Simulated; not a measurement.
# GaPb4Se8, PBE: a self-consistent calculation at fixed positions

Program: an electronic-structure code (development build), plane waves with its own PAW datasets. The cell is a known structure type with other elements put in, then strained and with its atoms displaced. It was generated, and needn't be a real material.

## Input

Lengths are in Å, energies in eV and positions fractional. Keys for the starting density, mixing and convergence are left out.

```yaml
crystal:
  lattice:
    - [0.001077, 5.346031, 5.343357]
    - [5.341676, 0.002877, 5.341557]
    - [5.344562, 5.347117, -9.0e-06]
  atoms:
    - { symbol: Ga, position: [0.946346, 0.016559, 0.014444] }
    - { symbol: Pb, position: [0.579942, 0.618897, 0.623092] }
    - { symbol: Pb, position: [0.231792, 0.571069, 0.601913] }
    - { symbol: Pb, position: [0.560071, 0.613315, 0.236897] }
    - { symbol: Pb, position: [0.630223, 0.207145, 0.567619] }
    - { symbol: Se, position: [0.34677, 0.383075, 0.365498] }
    - { symbol: Se, position: [0.900928, 0.360357, 0.344595] }
    - { symbol: Se, position: [0.369335, 0.350207, 0.859464] }
    - { symbol: Se, position: [0.363604, 0.885794, 0.33021] }
    - { symbol: Se, position: [0.8392, 0.911683, 0.838148] }
    - { symbol: Se, position: [0.420997, 0.841786, 0.882378] }
    - { symbol: Se, position: [0.845485, 0.877376, 0.397603] }
    - { symbol: Se, position: [0.805794, 0.422423, 0.928256] }
kpoints:
  mp_grid: { grid: [3, 3, 3], shift: [0.0, 0.0, 0.0] }
magnetization:
  spin_polarized: false
scf:
  occupations: { method: fermi_dirac }
  lower_state_search: "off"
hamiltonian:
  pseudopotentials: { kind: paw }
  xc: pbe
basis:
  ecutwfc: 420
```

## Result

- Free energy: -95146.6132 eV per cell, -7318.9702 eV per atom (its zero depends on the PAW datasets)
- Energy extrapolated to zero smearing: -95146.5461 eV per cell
- Valence electrons: 197
- k-points at the start of the run: 14
- Spin: not polarised

Electrons near each atom are the smooth valence density's integral over a sphere (radii in Å: Ga 1.40, Pb 1.40, Se 1.40). The spheres may overlap, only waves up to 11 Å⁻¹ are summed, and the values aren't ionic charges.

| Atom | Electrons |
|---|---|
| Ga 1 | 11.98 |
| Pb 2 | 12.28 |
| Pb 3 | 12.74 |
| Pb 4 | 12.89 |
| Pb 5 | 12.58 |
| Se 6 | 15.29 |
| Se 7 | 15.27 |
| Se 8 | 15.64 |
| Se 9 | 15.69 |
| Se 10 | 15.08 |
| Se 11 | 15.03 |
| Se 12 | 15.08 |
| Se 13 | 15.04 |

Long-wave Fourier components of the smooth valence density, as its integral over the cell times exp(-iG·r), in electrons:

| h k l | d, Å | Re | Im |
|---|---|---|---|
| 0 0 1 | 6.171 | -11.6 | 2.74 |
| 1 1 1 | 6.171 | -22.1 | -18.4 |
| 1 0 0 | 6.170 | -24.4 | 16.7 |
| 0 1 0 | 6.167 | -13.0 | 8.28 |
| 1 0 1 | 5.345 | 9.13 | -0.09 |
| 0 1 1 | 5.343 | 14.7 | -0.27 |
| 1 1 0 | 5.343 | 22.2 | 1.77 |
| 1 1 2 | 3.780 | 12.2 | -3.91 |
| 2 1 1 | 3.779 | 14.2 | 15.4 |
| 1 0 -1 | 3.778 | 14.0 | 13.0 |
| 0 1 -1 | 3.778 | 14.8 | -1.04 |
| 1 -1 0 | 3.777 | 16.8 | 21.2 |
| 1 2 1 | 3.777 | 12.9 | 13.7 |
| 2 1 2 | 3.224 | 15.3 | -5.72 |

This state isn't known to be the ground state.
